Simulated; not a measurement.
# Cd6Ge3La2, PBE: a self-consistent calculation at fixed positions

Program: an electronic-structure code (development build), plane waves with its own PAW datasets. The cell is a known structure type with other elements put in, then strained and with its atoms displaced. It was generated, and needn't be a real material.

## Input

Lengths are in Å, energies in eV and positions fractional. Keys for the starting density, mixing and convergence are left out.

```yaml
crystal:
  lattice:
    - [8.631373, 0.184352, -0.052128]
    - [-4.156033, 7.339785, 0.063734]
    - [-0.02806, 0.023414, 4.475252]
  atoms:
    - { symbol: Cd, position: [0.195137, 0.017647, 0.035669] }
    - { symbol: Cd, position: [0.844021, 0.823517, 0.00748] }
    - { symbol: Cd, position: [0.014288, 0.189839, 0.943722] }
    - { symbol: Ge, position: [0.359929, 0.988479, 0.495668] }
    - { symbol: Ge, position: [0.624269, 0.593238, 0.514347] }
    - { symbol: Ge, position: [0.996656, 0.359576, 0.513831] }
    - { symbol: La, position: [0.319598, 0.613178, 0.962054] }
    - { symbol: La, position: [0.684543, 0.354001, 0.010888] }
    - { symbol: Cd, position: [0.704993, 0.985545, 0.528718] }
    - { symbol: Cd, position: [0.291434, 0.29524, 0.496508] }
    - { symbol: Cd, position: [0.019971, 0.725032, 0.504478] }
kpoints:
  mp_grid: { grid: [3, 3, 4], shift: [0.0, 0.0, 0.5] }
magnetization:
  spin_polarized: false
scf:
  occupations: { method: cold, width: 0.0345 }
  lower_state_search: "off"
hamiltonian:
  pseudopotentials: { kind: paw }
  xc: pbe
basis:
  ecutwfc: 420
```

## Result

- Free energy: -74913.9881 eV per cell, -6810.3626 eV per atom (its zero depends on the PAW datasets)
- Energy extrapolated to zero smearing: -74913.9879 eV per cell
- Valence electrons: 184
- k-points at the start of the run: 18
- Spin: not polarised

Electrons near each atom are the smooth valence density's integral over a sphere (radii in Å: Cd 1.40, Ge 1.40, La 1.40). The spheres may overlap, only waves up to 11 Å⁻¹ are summed, and the values aren't ionic charges.

| Atom | Electrons |
|---|---|
| Cd 1 | 18.91 |
| Cd 2 | 18.81 |
| Cd 3 | 18.97 |
| Ge 4 | 12.84 |
| Ge 5 | 12.81 |
| Ge 6 | 12.93 |
| La 7 | 8.10 |
| La 8 | 8.10 |
| Cd 9 | 18.66 |
| Cd 10 | 18.77 |
| Cd 11 | 18.73 |

Long-wave Fourier components of the smooth valence density, as its integral over the cell times exp(-iG·r), in electrons:

| h k l | d, Å | Re | Im |
|---|---|---|---|
| 1 0 0 | 7.602 | 31.7 | -6.66 |
| 0 1 0 | 7.426 | 25.5 | -3.67 |
| 1 -1 0 | 7.323 | 33.2 | -2.92 |
| 0 0 1 | 4.475 | -23.0 | 7.18 |
| 1 1 0 | 4.376 | -19.5 | -6.07 |
| 2 -1 0 | 4.312 | -19.5 | 4.08 |
| 1 -2 0 | 4.216 | -27.5 | -4.26 |
| 1 0 -1 | 3.866 | 24.9 | -3.21 |
| 0 1 1 | 3.851 | 19.7 | -3.91 |
| 1 0 1 | 3.847 | 15.9 | 3.86 |
| 1 -1 -1 | 3.846 | 32.8 | -0.51 |
| 0 1 -1 | 3.815 | 13.2 | -0.92 |
| 2 0 0 | 3.801 | -12.4 | -2.30 |
| 1 -1 1 | 3.792 | 7.57 | -1.37 |

This state isn't known to be the ground state.
